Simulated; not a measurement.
# PtSnHf, r2SCAN: a self-consistent calculation at fixed positions

Program: an electronic-structure code (development build), plane waves with its own PAW datasets. The cell is a slab in vacuum. It was generated, and needn't be a real material.

## Input

Lengths are in Å, energies in eV and positions fractional. Keys for the starting density, mixing and convergence are left out.

```yaml
crystal:
  lattice:
    - [4.402679, 0.0, 0.0]
    - [-0.015133, -4.419725, 0.0]
    - [0.0, 0.0, 18.67815822]
  atoms:
    - { symbol: Pt, position: [0.370213, 0.633553, 0.45987786] }
    - { symbol: Sn, position: [0.892036, 0.112489, 0.45507699] }
    - { symbol: Hf, position: [0.887193, 0.611838, 0.54492301] }
kpoints:
  mp_grid: { grid: [4, 4, 1], shift: [0.5, 0.0, 0.0] }
magnetization:
  spin_polarized: false
scf:
  occupations: { method: fermi_dirac }
  lower_state_search: "off"
hamiltonian:
  pseudopotentials: { kind: paw }
  xc: r2scan
efield:
  axis: 3
  dipole_correction: true
basis:
  ecutwfc: 500
```

## Result

- Free energy: -34305.9402 eV per cell, -11435.3134 eV per atom (its zero depends on the PAW datasets)
- Energy extrapolated to zero smearing: -34305.8885 eV per cell
- Valence electrons: 58
- k-points at the start of the run: 8
- Spin: not polarised

Electrons near each atom are the smooth valence density's integral over a sphere (radii in Å: Pt 1.40, Sn 1.40, Hf 1.40). The spheres may overlap, only waves up to 11 Å⁻¹ are summed, and the values aren't ionic charges.

| Atom | Electrons |
|---|---|
| Pt 1 | 16.87 |
| Sn 2 | 12.24 |
| Hf 3 | 23.86 |

Long-wave Fourier components of the smooth valence density, as its integral over the cell times exp(-iG·r), in electrons:

| h k l | d, Å | Re | Im |
|---|---|---|---|
| 0 0 1 | 18.678 | -55.0 | -1.16 |
| 0 0 2 | 9.339 | 46.9 | 2.10 |
| 0 0 3 | 6.226 | -35.2 | -2.63 |
| 0 0 4 | 4.670 | 22.0 | 2.65 |
| 0 1 0 | 4.420 | -17.3 | 17.1 |
| 1 0 0 | 4.403 | 14.4 | 9.93 |
| 0 1 1 | 4.301 | 13.6 | -20.6 |
| 0 1 -1 | 4.301 | 19.5 | -12.2 |
| 1 0 1 | 4.285 | -18.1 | -4.93 |
| 1 0 -1 | 4.285 | -9.23 | -13.8 |
| 0 1 2 | 3.995 | -8.95 | 22.1 |
| 0 1 -2 | 3.995 | -20.0 | 6.48 |
| 1 0 2 | 3.982 | 19.7 | -0.53 |
| 1 0 -2 | 3.982 | 3.18 | 16.2 |

This state isn't known to be the ground state.
